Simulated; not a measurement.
# Cu2Te2, PBE: a self-consistent calculation at fixed positions

Program: an electronic-structure code (development build), plane waves with its own PAW datasets. The cell is a known structure type with other elements put in, at an estimated volume. It was generated, and needn't be a real material.

## Input

Lengths are in Å, energies in eV and positions fractional. Keys for the starting density, mixing and convergence are left out.

```yaml
crystal:
  lattice:
    - [5.64122494, 2.82061247, 2.82061247]
    - [2.82061247, 5.64122494, 2.82061247]
    - [2.82061247, 2.82061247, 5.64122494]
  atoms:
    - { symbol: Cu, position: [0.0, 0.0, 0.0], spin: 1.0 }
    - { symbol: Cu, position: [0.5, 0.5, 0.5], spin: 1.0 }
    - { symbol: Te, position: [0.25, 0.25, 0.25] }
    - { symbol: Te, position: [0.75, 0.75, 0.75] }
kpoints:
  mp_grid: { grid: [5, 5, 5], shift: [0.5, 0.5, 0.5] }
magnetization:
  spin_polarized: true
scf:
  occupations: { method: fermi_dirac }
hamiltonian:
  pseudopotentials: { kind: paw }
  xc: pbe
basis:
  ecutwfc: 420
```

## Result

- Free energy: -27210.0782 eV per cell, -6802.5196 eV per atom (its zero depends on the PAW datasets)
- Energy extrapolated to zero smearing: -27210.0342 eV per cell
- Valence electrons: 70
- k-points at the start of the run: 19
- Spin: collinear, with every site's spin moment under 0.01 μB

Electrons near each atom are the smooth valence density's integral over a sphere (radii in Å: Cu 1.40, Te 1.40). The spheres may overlap, only waves up to 11 Å⁻¹ are summed, and the values aren't ionic charges.

| Atom | Electrons |
|---|---|
| Cu 1 | 18.22 |
| Cu 2 | 18.22 |
| Te 3 | 14.05 |
| Te 4 | 14.05 |

Long-wave Fourier components of the smooth valence density, as the integral over the cell of the density times exp(-iG·r), in electrons:

| h k l | d, Å | Re | Im |
|---|---|---|---|
| 1 0 1 | 3.257 | 10.1 | 0.00 |
| 2 2 2 | 3.257 | 10.1 | 0.00 |
| 0 1 1 | 3.257 | 10.1 | 0.00 |
| 1 1 0 | 3.257 | 10.1 | 0.00 |
| 1 1 2 | 2.821 | 45.9 | 0.00 |
| 2 1 1 | 2.821 | 45.9 | 0.00 |
| 1 2 1 | 2.821 | 45.9 | 0.00 |
| 1 0 -1 | 1.994 | 34.6 | 0.00 |
| 1 -1 0 | 1.994 | 34.6 | 0.00 |
| 2 3 3 | 1.994 | 34.6 | 0.00 |
| 3 2 3 | 1.994 | 34.6 | 0.00 |
| 3 3 2 | 1.994 | 34.6 | 0.00 |
| 0 1 -1 | 1.994 | 34.6 | 0.00 |
| 3 4 3 | 1.701 | 10.3 | 0.00 |

This state isn't known to be the ground state.
